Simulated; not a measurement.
# Pr3Zn2As4, PBE: a self-consistent calculation at fixed positions

Program: an electronic-structure code (development build), plane waves with its own PAW datasets. The cell is a known structure type with other elements put in, then strained and with its atoms displaced. It was generated, and needn't be a real material.

## Input

Lengths are in Å, energies in eV and positions fractional. Keys for the starting density, mixing and convergence are left out.

```yaml
crystal:
  lattice:
    - [-0.017703, 4.477967, 0.027502]
    - [8.42715, -2.272279, -0.073682]
    - [2.873903, -0.051808, -6.597129]
  atoms:
    - { symbol: Pr, position: [0.145624, 0.288181, 0.420445] }
    - { symbol: Pr, position: [0.891262, 0.740836, 0.576279] }
    - { symbol: Pr, position: [0.004194, 0.988149, 0.005838] }
    - { symbol: Zn, position: [0.345447, 0.654644, 0.970002] }
    - { symbol: Zn, position: [0.676506, 0.356673, 0.028535] }
    - { symbol: As, position: [0.257028, 0.413217, 0.823056] }
    - { symbol: As, position: [0.789001, 0.573831, 0.143464] }
    - { symbol: As, position: [0.492977, 0.981896, 0.693603] }
    - { symbol: As, position: [0.523704, 0.026506, 0.332362] }
kpoints:
  mp_grid: { grid: [4, 3, 3], shift: [0.5, 0.5, 0.0] }
magnetization:
  spin_polarized: false
scf:
  occupations: { method: fermi_dirac }
  lower_state_search: "off"
hamiltonian:
  pseudopotentials: { kind: paw }
  xc: pbe
basis:
  ecutwfc: 420
```

## Result

- Free energy: -46870.3165 eV per cell, -5207.8129 eV per atom (its zero depends on the PAW datasets)
- Energy extrapolated to zero smearing: -46869.4689 eV per cell
- Valence electrons: 123
- k-points at the start of the run: 18
- Spin: not polarised

Electrons near each atom are the smooth valence density's integral over a sphere (radii in Å: Pr 1.40, Zn 1.40, As 1.40). The spheres may overlap, only waves up to 11 Å⁻¹ are summed, and the values aren't ionic charges.

| Atom | Electrons |
|---|---|
| Pr 1 | 10.32 |
| Pr 2 | 10.34 |
| Pr 3 | 10.36 |
| Zn 4 | 11.28 |
| Zn 5 | 11.38 |
| As 6 | 14.03 |
| As 7 | 14.21 |
| As 8 | 14.07 |
| As 9 | 14.05 |

Long-wave Fourier components of the smooth valence density, as its integral over the cell times exp(-iG·r), in electrons:

| h k l | d, Å | Re | Im |
|---|---|---|---|
| 0 1 0 | 7.694 | -2.22 | -0.14 |
| 0 0 1 | 6.576 | 16.6 | 2.03 |
| 0 1 1 | 6.458 | -28.8 | 2.80 |
| 1 -1 0 | 4.302 | -4.44 | -1.94 |
| 1 0 0 | 4.297 | -12.1 | 0.04 |
| 0 1 -1 | 4.223 | -19.1 | 1.25 |
| 0 2 1 | 4.131 | -4.68 | -1.47 |
| 0 2 0 | 3.847 | 22.3 | 3.98 |
| 1 -1 -1 | 3.826 | 22.3 | -5.84 |
| 1 0 1 | 3.777 | 19.1 | -0.93 |
| 0 1 2 | 3.597 | 7.74 | 6.54 |
| 1 0 -1 | 3.441 | -18.3 | 5.91 |
| 1 -2 -1 | 3.412 | 23.2 | 7.19 |
| 1 -1 1 | 3.410 | -9.70 | -0.47 |

This state isn't known to be the ground state.
